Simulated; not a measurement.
# Re2Ga2B2, PBE0: a self-consistent calculation at fixed positions

Program: an electronic-structure code (development build), plane waves with its own PAW datasets. The cell is a known structure type with other elements put in, at an estimated volume. It was generated, and needn't be a real material.

## Input

Lengths are in Å, energies in eV and positions fractional. Keys for the starting density, mixing and convergence are left out.

```yaml
crystal:
  lattice:
    - [2.941728, 0.0, 0.0]
    - [0.0, 2.941728, 0.0]
    - [0.0, 0.0, 7.417405]
  atoms:
    - { symbol: Re, position: [0.75, 0.75, 0.73063], spin: 2.0 }
    - { symbol: Re, position: [0.25, 0.25, 0.26937], spin: 2.0 }
    - { symbol: Ga, position: [0.25, 0.25, 0.9146], spin: 0.0 }
    - { symbol: Ga, position: [0.75, 0.75, 0.0854], spin: 0.0 }
    - { symbol: B, position: [0.75, 0.75, 0.4152], spin: 0.0 }
    - { symbol: B, position: [0.25, 0.25, 0.5848], spin: 0.0 }
kpoints:
  mp_grid: { grid: [6, 6, 3], shift: [0, 0, 0] }
magnetization:
  spin_polarized: true
scf:
  occupations: { method: fermi_dirac }
hamiltonian:
  pseudopotentials: { kind: paw }
  xc: pbe0
basis:
  ecutwfc: 420
```

## Result

- Free energy: -29609.1598 eV per cell, -4934.8600 eV per atom (its zero depends on the PAW datasets)
- Energy extrapolated to zero smearing: -29609.1505 eV per cell
- Valence electrons: 62
- k-points at the start of the run: 20
- Spin: collinear
- Total spin moment of the cell: about 1.6 μB

Electrons near each atom are the smooth valence density's integral over a sphere (radii in Å: Re 1.40, Ga 1.40, B 1.15). The spheres may overlap, only waves up to 11 Å⁻¹ are summed, and the values aren't ionic charges. The spin moments are the program's own, from other spheres that don't overlap.

| Atom | Electrons | Spin moment, μB |
|---|---|---|
| Re 1 | 14.25 | 0.43 |
| Re 2 | 14.25 | 0.43 |
| Ga 3 | 13.23 | 0.06 |
| Ga 4 | 13.23 | 0.06 |
| B 5 | 2.77 | 0.08 |
| B 6 | 2.77 | 0.08 |

Long-wave Fourier components of the smooth valence density, as its integral over the cell times exp(-iG·r), in electrons:

| h k l | d, Å | Re | Im |
|---|---|---|---|
| 0 0 1 | 7.417 | 13.0 | 0.00 |
| 0 0 2 | 3.709 | -8.06 | 0.00 |
| 0 1 1 | 2.735 | -4.74 | 0.00 |
| 0 1 -1 | 2.735 | 4.74 | 0.00 |
| 1 0 1 | 2.735 | -4.74 | 0.00 |
| 1 0 -1 | 2.735 | 4.74 | 0.00 |
| 0 0 3 | 2.473 | 3.97 | 0.00 |
| 0 1 2 | 2.305 | 15.0 | 0.00 |
| 0 1 -2 | 2.305 | -15.0 | 0.00 |
| 1 0 2 | 2.305 | 15.0 | 0.00 |
| 1 0 -2 | 2.305 | -15.0 | 0.00 |
| 1 1 0 | 2.080 | -25.0 | 0.00 |
| 1 -1 0 | 2.080 | 25.0 | 0.00 |
| 1 1 1 | 2.003 | -10.1 | 0.00 |

This state isn't known to be the ground state.
